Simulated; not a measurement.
# B2Tb, r2SCAN: a self-consistent calculation at fixed positions

Program: an electronic-structure code (development build), plane waves with its own PAW datasets. The cell is strained, with displaced atoms. It was generated, and needn't be a real material.

## Input

Lengths are in Å, energies in eV and positions fractional. Keys for the starting density, mixing and convergence are left out.

```yaml
crystal:
  lattice:
    - [3.358794, 0.003271, 0.001187]
    - [-1.676564, 2.882051, 0.043668]
    - [0.0014, 0.060295, 3.938703]
  atoms:
    - { symbol: B, position: [0.304355, 0.604175, 0.467977] }
    - { symbol: B, position: [0.666006, 0.281565, 0.516398] }
    - { symbol: Tb, position: [0.933712, 0.983319, 0.99262] }
kpoints:
  mp_grid: { grid: [6, 6, 5], shift: [0.0, 0.5, 0.0] }
magnetization:
  spin_polarized: false
scf:
  occupations: { method: fermi_dirac, width: 0.0309 }
  lower_state_search: standard
hamiltonian:
  pseudopotentials: { kind: paw }
  xc: r2scan
basis:
  ecutwfc: 500
```

## Result

- Free energy: -10265.5348 eV per cell, -3421.8449 eV per atom (its zero depends on the PAW datasets)
- Energy extrapolated to zero smearing: -10265.5326 eV per cell
- Valence electrons: 25
- k-points at the start of the run: 90
- Spin: not polarised

Electrons near each atom are the smooth valence density's integral over a sphere (radii in Å: B 1.15, Tb 1.40). The spheres may overlap, only waves up to 11 Å⁻¹ are summed, and the values aren't ionic charges.

| Atom | Electrons |
|---|---|
| B 1 | 2.88 |
| B 2 | 2.89 |
| Tb 3 | 16.98 |

Long-wave Fourier components of the smooth valence density, as the integral over the cell of the density times exp(-iG·r), in electrons:

| h k l | d, Å | Re | Im |
|---|---|---|---|
| 0 0 1 | 3.937 | 9.98 | 0.45 |
| 1 0 0 | 2.905 | 9.17 | 4.47 |
| 1 -1 0 | 2.900 | 9.28 | 3.87 |
| 0 1 0 | 2.883 | 9.81 | 0.66 |
| 0 1 1 | 2.361 | 10.2 | 1.87 |
| 1 0 1 | 2.356 | 8.74 | 4.19 |
| 1 -1 -1 | 2.352 | 9.59 | 2.20 |
| 1 0 -1 | 2.320 | 9.42 | 3.32 |
| 1 -1 1 | 2.318 | 9.64 | 2.92 |
| 0 1 -1 | 2.293 | 9.54 | 0.72 |
| 0 0 2 | 1.969 | 8.07 | 0.75 |
| 2 -1 0 | 1.679 | 4.53 | 3.79 |
| 1 1 0 | 1.669 | 5.15 | 2.94 |
| 1 -2 0 | 1.667 | 5.77 | 1.01 |

This state isn't known to be the ground state. Spin polarisation was switched off, and a magnetic state may lie much lower.
